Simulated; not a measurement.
# Ti4Er2Al6, r2SCAN: a self-consistent calculation at fixed positions

Program: an electronic-structure code (development build), plane waves with its own PAW datasets. The cell is a known structure type with other elements put in, at an estimated volume. It was generated, and needn't be a real material.

## Input

Lengths are in Å, energies in eV and positions fractional. Keys for the starting density, mixing and convergence are left out.

```yaml
crystal:
  lattice:
    - [0.0, 9.35715935, 0.0]
    - [5.40236037, 0.0, 0.0]
    - [0.0, 0.0, 4.19137874]
  atoms:
    - { symbol: Ti, position: [0.33335, 0.99995, 0.0] }
    - { symbol: Ti, position: [0.83335, 0.49995, 0.0] }
    - { symbol: Ti, position: [0.16665, 0.49995, 0.0] }
    - { symbol: Ti, position: [0.66665, 0.99995, 0.0] }
    - { symbol: Er, position: [0.0, 0.0, 0.0] }
    - { symbol: Er, position: [0.5, 0.5, 0.0] }
    - { symbol: Al, position: [0.0, 0.5, 0.5] }
    - { symbol: Al, position: [0.5, 0.0, 0.5] }
    - { symbol: Al, position: [0.25, 0.25, 0.5] }
    - { symbol: Al, position: [0.75, 0.75, 0.5] }
    - { symbol: Al, position: [0.25, 0.75, 0.5] }
    - { symbol: Al, position: [0.75, 0.25, 0.5] }
kpoints:
  mp_grid: { grid: [2, 4, 4], shift: [0.0, 0.5, 0.5] }
magnetization:
  spin_polarized: true
scf:
  occupations: { method: fermi_dirac }
hamiltonian:
  pseudopotentials: { kind: paw }
  xc: r2scan
basis:
  ecutwfc: 500
```

## Result

- Free energy: -37462.7154 eV per cell, -3121.8930 eV per atom (its zero depends on the PAW datasets)
- Energy extrapolated to zero smearing: -37462.6040 eV per cell
- Valence electrons: 110
- k-points at the start of the run: 16 (the crystal's symmetry wasn't imposed)
- Spin: collinear
- Total spin moment of the cell: about 6.0 μB

Electrons near each atom are the smooth valence density's integral over a sphere (radii in Å: Ti 1.40, Er 1.40, Al 1.40). The spheres may overlap, only waves up to 11 Å⁻¹ are summed, and the values aren't ionic charges. The spin moments are the program's own, from other spheres that don't overlap.

| Atom | Electrons | Spin moment, μB |
|---|---|---|
| Ti 1 | 11.10 | 0.01 |
| Ti 2 | 11.10 | 0.01 |
| Ti 3 | 11.10 | 0.01 |
| Ti 4 | 11.10 | 0.01 |
| Er 5 | 19.82 | 2.92 |
| Er 6 | 19.82 | 2.92 |
| Al 7 | 2.47 | 0.00 |
| Al 8 | 2.47 | 0.00 |
| Al 9 | 2.47 | 0.00 |
| Al 10 | 2.47 | 0.00 |
| Al 11 | 2.47 | 0.00 |
| Al 12 | 2.47 | 0.00 |

Long-wave Fourier components of the smooth valence density, as its integral over the cell times exp(-iG·r), in electrons:

| h k l | d, Å | Re | Im |
|---|---|---|---|
| 1 1 0 | 4.679 | 13.3 | -0.01 |
| 1 -1 0 | 4.679 | 13.3 | 0.01 |
| 2 0 0 | 4.679 | 13.3 | 0.00 |
| 0 0 1 | 4.191 | 62.9 | 0.00 |
| 1 1 1 | 3.122 | 15.8 | 0.00 |
| 1 1 -1 | 3.122 | 15.8 | 0.00 |
| 1 -1 1 | 3.122 | 15.8 | 0.00 |
| 1 -1 -1 | 3.122 | 15.8 | 0.00 |
| 2 0 1 | 3.122 | 15.8 | 0.00 |
| 2 0 -1 | 3.122 | 15.8 | 0.00 |
| 0 2 0 | 2.701 | 52.3 | 0.02 |
| 3 1 0 | 2.701 | 52.3 | 0.01 |
| 3 -1 0 | 2.701 | 52.3 | -0.01 |
| 2 2 0 | 2.339 | 12.6 | -0.01 |

This state isn't known to be the ground state. An open f shell has many self-consistent states, and a run often ends in a higher one.
